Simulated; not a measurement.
# Nb2P2S2, PBE: a self-consistent calculation at fixed positions

Program: an electronic-structure code (development build), plane waves with its own PAW datasets. The cell is strained, with displaced atoms. It was generated, and needn't be a real material.

## Input

Lengths are in Å, energies in eV and positions fractional. Keys for the starting density, mixing and convergence are left out.

```yaml
crystal:
  lattice:
    - [0.046468, 0.081847, 4.756539]
    - [3.522666, 0.035077, 0.033811]
    - [1.798703, 5.939129, -2.258471]
  atoms:
    - { symbol: Nb, position: [0.593502, 0.875979, 0.24077], spin: 1, spin_axis: [0.91786, 0.3116, -0.24583] }
    - { symbol: Nb, position: [0.407163, 0.131161, 0.749859], spin: 1, spin_axis: [0.06386, -0.35933, 0.93102] }
    - { symbol: P, position: [0.206148, 0.539332, 0.999052] }
    - { symbol: P, position: [0.739798, 0.496274, 0.990909] }
    - { symbol: S, position: [0.207361, 0.782131, 0.416555] }
    - { symbol: S, position: [0.778303, 0.212636, 0.574035] }
kpoints:
  mp_grid: { grid: [4, 5, 3], shift: [0.0, 0.5, 0.0] }
magnetization:
  noncollinear: true
  spin_orbit: false
scf:
  occupations: { method: fermi_dirac }
hamiltonian:
  pseudopotentials: { kind: paw }
  xc: pbe
total_charge: -2
basis:
  ecutwfc: 420
```

## Result

- Free energy: -12398.2436 eV per cell, -2066.3739 eV per atom (its zero depends on the PAW datasets)
- Energy extrapolated to zero smearing: -12398.1825 eV per cell
- Valence electrons: 50
- k-points at the start of the run: 31
- Spin: spinor wavefunctions, with every site's spin moment under 0.01 μB

Electrons near each atom are the smooth valence density's integral over a sphere (radii in Å: Nb 1.40, P 1.39, S 1.32). The spheres may overlap, only waves up to 11 Å⁻¹ are summed, and the values aren't ionic charges.

| Atom | Electrons |
|---|---|
| Nb 1 | 11.72 |
| Nb 2 | 11.77 |
| P 3 | 5.02 |
| P 4 | 5.21 |
| S 5 | 5.63 |
| S 6 | 5.65 |

Long-wave Fourier components of the smooth valence density, as its integral over the cell times exp(-iG·r), in electrons:

| h k l | d, Å | Re | Im |
|---|---|---|---|
| 0 0 1 | 5.959 | -0.17 | 0.02 |
| 1 0 0 | 4.468 | -13.4 | 0.23 |
| 1 0 -1 | 4.364 | -7.80 | 0.50 |
| 0 1 1 | 3.395 | 8.72 | 0.53 |
| 0 1 0 | 3.359 | 7.65 | 0.26 |
| 1 0 1 | 3.101 | 3.90 | -0.02 |
| 1 0 -2 | 2.998 | 7.71 | -0.55 |
| 0 0 2 | 2.979 | -7.05 | -0.39 |
| 1 1 0 | 2.856 | -7.62 | 0.61 |
| 1 -1 -1 | 2.805 | -8.57 | -0.07 |
| 0 1 2 | 2.661 | -13.1 | -0.37 |
| 1 1 1 | 2.613 | -6.31 | -0.34 |
| 0 1 -1 | 2.610 | -13.0 | 0.80 |
| 1 -1 0 | 2.542 | -6.08 | -0.29 |

This state isn't known to be the ground state.
